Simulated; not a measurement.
# Mg2Sn4S8, r2SCAN: a self-consistent calculation at fixed positions

Program: an electronic-structure code (development build), plane waves with its own PAW datasets. The cell is a known structure type with other elements put in, at an estimated volume. It was generated, and needn't be a real material.

## Input

Lengths are in Å, energies in eV and positions fractional. Keys for the starting density, mixing and convergence are left out.

```yaml
crystal:
  lattice:
    - [0.0, 5.381846, 5.381846]
    - [5.381846, 0.0, 5.381846]
    - [5.381846, 5.381846, 0.0]
  atoms:
    - { symbol: Mg, position: [0.0, 0.0, 0.0] }
    - { symbol: Mg, position: [0.25, 0.25, 0.25] }
    - { symbol: Sn, position: [0.625, 0.625, 0.625] }
    - { symbol: Sn, position: [0.125, 0.625, 0.625] }
    - { symbol: Sn, position: [0.625, 0.625, 0.125] }
    - { symbol: Sn, position: [0.625, 0.125, 0.625] }
    - { symbol: S, position: [0.384, 0.384, 0.384] }
    - { symbol: S, position: [0.402, 0.866, 0.866] }
    - { symbol: S, position: [0.384, 0.384, 0.848] }
    - { symbol: S, position: [0.866, 0.402, 0.866] }
    - { symbol: S, position: [0.848, 0.384, 0.384] }
    - { symbol: S, position: [0.866, 0.866, 0.866] }
    - { symbol: S, position: [0.384, 0.848, 0.384] }
    - { symbol: S, position: [0.866, 0.866, 0.402] }
kpoints:
  mp_grid: { grid: [3, 3, 3], shift: [0.0, 0.0, 0.0] }
magnetization:
  spin_polarized: false
scf:
  occupations: { method: fermi_dirac }
  lower_state_search: "off"
hamiltonian:
  pseudopotentials: { kind: paw }
  xc: r2scan
basis:
  ecutwfc: 500
```

## Result

- Free energy: -35262.6872 eV per cell, -2518.7634 eV per atom (its zero depends on the PAW datasets)
- Energy extrapolated to zero smearing: -35262.5568 eV per cell
- Valence electrons: 124
- k-points at the start of the run: 4
- Spin: not polarised

Electrons near each atom are the smooth valence density's integral over a sphere (radii in Å: Mg 1.40, Sn 1.40, S 1.32). The spheres may overlap, only waves up to 11 Å⁻¹ are summed, and the values aren't ionic charges.

| Atom | Electrons |
|---|---|
| Mg 1 | 8.92 |
| Mg 2 | 8.92 |
| Sn 3 | 12.26 |
| Sn 4 | 12.26 |
| Sn 5 | 12.26 |
| Sn 6 | 12.26 |
| S 7 | 5.43 |
| S 8 | 5.43 |
| S 9 | 5.43 |
| S 10 | 5.43 |
| S 11 | 5.43 |
| S 12 | 5.43 |
| S 13 | 5.43 |
| S 14 | 5.43 |

Long-wave Fourier components of the smooth valence density, as its integral over the cell times exp(-iG·r), in electrons:

| h k l | d, Å | Re | Im |
|---|---|---|---|
| 0 0 1 | 6.214 | -10.4 | 10.4 |
| 0 1 0 | 6.214 | -10.4 | 10.4 |
| 1 0 0 | 6.214 | -10.4 | 10.4 |
| 1 1 1 | 6.214 | -10.4 | -10.4 |
| 1 1 2 | 3.805 | 15.7 | 0.00 |
| 1 -1 0 | 3.805 | 15.7 | 0.00 |
| 0 1 -1 | 3.805 | 15.7 | 0.00 |
| 1 0 -1 | 3.805 | 15.7 | 0.00 |
| 1 2 1 | 3.805 | 15.7 | 0.00 |
| 2 1 1 | 3.805 | 15.7 | 0.00 |
| 0 2 1 | 3.245 | 19.0 | 19.0 |
| 1 -1 1 | 3.245 | 19.0 | -19.0 |
| 1 -1 -1 | 3.245 | 19.0 | 19.0 |
| 2 0 1 | 3.245 | 19.0 | 19.0 |

This state isn't known to be the ground state.
